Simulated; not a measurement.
# As3Ti5, r2SCAN: a self-consistent calculation at fixed positions

Program: an electronic-structure code (development build), plane waves with its own PAW datasets. The system is an isolated atom, molecule or cluster in a periodic box.

## Input

Lengths are in Å, energies in eV and positions fractional. Keys for the starting density, mixing and convergence are left out.

```yaml
crystal:
  lattice:
    - [13.504586, 0.0, 0.0]
    - [0.0, 13.504586, 0.0]
    - [0.0, 0.0, 13.504586]
  atoms:
    - { symbol: As, position: [0.5, 0.5, 0.5] }
    - { symbol: Ti, position: [0.629221117, 0.425409137, 0.608853481], spin: 1 }
    - { symbol: Ti, position: [0.500012921, 0.649204105, 0.608853481], spin: 1 }
    - { symbol: Ti, position: [0.629208197, 0.425386758, 0.391146519], spin: 1 }
    - { symbol: Ti, position: [0.370804724, 0.425409137, 0.608853481], spin: 1 }
    - { symbol: Ti, position: [0.5, 0.649181726, 0.391146519], spin: 1 }
    - { symbol: As, position: [0.370791803, 0.723794968, 0.5] }
    - { symbol: As, position: [0.370804724, 0.574590863, 0.282293039] }
kpoints:
  mp_grid: { grid: [1, 1, 1], shift: [0.0, 0.0, 0.0] }
magnetization:
  spin_polarized: true
scf:
  occupations: { method: fermi_dirac }
hamiltonian:
  pseudopotentials: { kind: paw }
  xc: r2scan
basis:
  ecutwfc: 500
```

## Result

- Free energy: -27101.6286 eV per cell, -3387.7036 eV per atom (its zero depends on the PAW datasets)
- Energy extrapolated to zero smearing: -27101.5808 eV per cell
- Valence electrons: 105
- k-points at the start of the run: 1
- Spin: collinear
- Total spin moment of the cell: about 5.2 μB

Electrons near each atom are the smooth valence density's integral over a sphere (radii in Å: As 1.40, Ti 1.40). The spheres may overlap, only waves up to 11 Å⁻¹ are summed, and the values aren't ionic charges. The spin moments are the program's own, from other spheres that don't overlap.

| Atom | Electrons | Spin moment, μB |
|---|---|---|
| As 1 | 14.46 | -0.09 |
| Ti 2 | 10.60 | 1.52 |
| Ti 3 | 10.72 | -1.34 |
| Ti 4 | 10.62 | 1.77 |
| Ti 5 | 10.59 | 1.82 |
| Ti 6 | 10.81 | 0.37 |
| As 7 | 13.97 | 0.00 |
| As 8 | 13.76 | -0.46 |

Long-wave Fourier components of the smooth valence density, as its integral over the cell times exp(-iG·r), in electrons:

| h k l | d, Å | Re | Im |
|---|---|---|---|
| 0 0 1 | 13.505 | -77.3 | -7.28 |
| 0 1 0 | 13.505 | -74.9 | 24.4 |
| 1 0 0 | 13.505 | -82.1 | -13.3 |
| 0 1 1 | 9.549 | 62.5 | -11.5 |
| 0 1 -1 | 9.549 | 43.3 | -24.3 |
| 1 0 1 | 9.549 | 56.3 | 11.0 |
| 1 0 -1 | 9.549 | 67.1 | 1.43 |
| 1 1 0 | 9.549 | 77.8 | -18.0 |
| 1 -1 0 | 9.549 | 40.0 | 25.7 |
| 1 1 1 | 7.797 | -58.8 | 7.34 |
| 1 1 -1 | 7.797 | -55.1 | 29.2 |
| 1 -1 1 | 7.797 | -17.8 | -11.6 |
| 1 -1 -1 | 7.797 | -40.3 | -16.6 |
| 0 0 2 | 6.752 | 26.3 | -4.90 |

A later search on this cell and these settings reached a state 16 meV per atom lower, so the state above isn't the ground state.
